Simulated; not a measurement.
# Pt2Tl4, PBE: a self-consistent calculation at fixed positions

Program: an electronic-structure code (development build), plane waves with its own PAW datasets. The cell is strained, with displaced atoms. It was generated, and needn't be a real material.

## Input

Lengths are in Å, energies in eV and positions fractional. Keys for the starting density, mixing and convergence are left out.

```yaml
crystal:
  lattice:
    - [-0.076548, -0.077347, 5.56522]
    - [3.372072, -3.336384, 2.7831]
    - [3.495478, 3.383242, -2.876938]
  atoms:
    - { symbol: Pt, position: [0.185239, 0.07239, 0.008059] }
    - { symbol: Pt, position: [0.674548, 0.027781, 0.98884] }
    - { symbol: Tl, position: [0.72893, 0.478193, 0.807988] }
    - { symbol: Tl, position: [0.174585, 0.236374, 0.496104] }
    - { symbol: Tl, position: [0.265879, 0.521621, 0.161736] }
    - { symbol: Tl, position: [0.849333, 0.83848, 0.563043] }
kpoints:
  mp_grid: { grid: [4, 4, 4], shift: [0.0, 0.0, 0.5] }
magnetization:
  spin_polarized: false
scf:
  occupations: { method: fermi_dirac }
  lower_state_search: "off"
hamiltonian:
  pseudopotentials: { kind: paw }
  xc: pbe
basis:
  ecutwfc: 420
```

## Result

- Free energy: -70819.5915 eV per cell, -11803.2653 eV per atom (its zero depends on the PAW datasets)
- Energy extrapolated to zero smearing: -70819.5578 eV per cell
- Valence electrons: 88
- k-points at the start of the run: 32
- Spin: not polarised

Electrons near each atom are the smooth valence density's integral over a sphere (radii in Å: Pt 1.40, Tl 1.40). The spheres may overlap, only waves up to 11 Å⁻¹ are summed, and the values aren't ionic charges.

| Atom | Electrons |
|---|---|
| Pt 1 | 17.37 |
| Pt 2 | 17.03 |
| Tl 3 | 11.71 |
| Tl 4 | 11.44 |
| Tl 5 | 11.50 |
| Tl 6 | 11.40 |

Long-wave Fourier components of the smooth valence density, as its integral over the cell times exp(-iG·r), in electrons:

| h k l | d, Å | Re | Im |
|---|---|---|---|
| 0 0 1 | 4.805 | 19.0 | 4.67 |
| 0 1 0 | 4.741 | 14.0 | -10.4 |
| 1 0 -1 | 4.380 | 10.2 | -1.59 |
| 1 1 -1 | 4.324 | -2.60 | -1.07 |
| 1 1 0 | 4.265 | -11.5 | 3.09 |
| 1 0 0 | 4.206 | 6.55 | -1.15 |
| 0 1 1 | 3.433 | 10.6 | -4.40 |
| 0 1 -1 | 3.320 | 12.2 | -6.74 |
| 2 1 -1 | 2.781 | 3.94 | -13.5 |
| 1 0 -2 | 2.728 | 13.6 | -0.66 |
| 1 1 -2 | 2.686 | -22.9 | 1.16 |
| 1 -1 -1 | 2.675 | -19.8 | -0.97 |
| 1 2 0 | 2.650 | -19.8 | 6.78 |
| 1 1 1 | 2.644 | 12.0 | -1.99 |

This state isn't known to be the ground state.
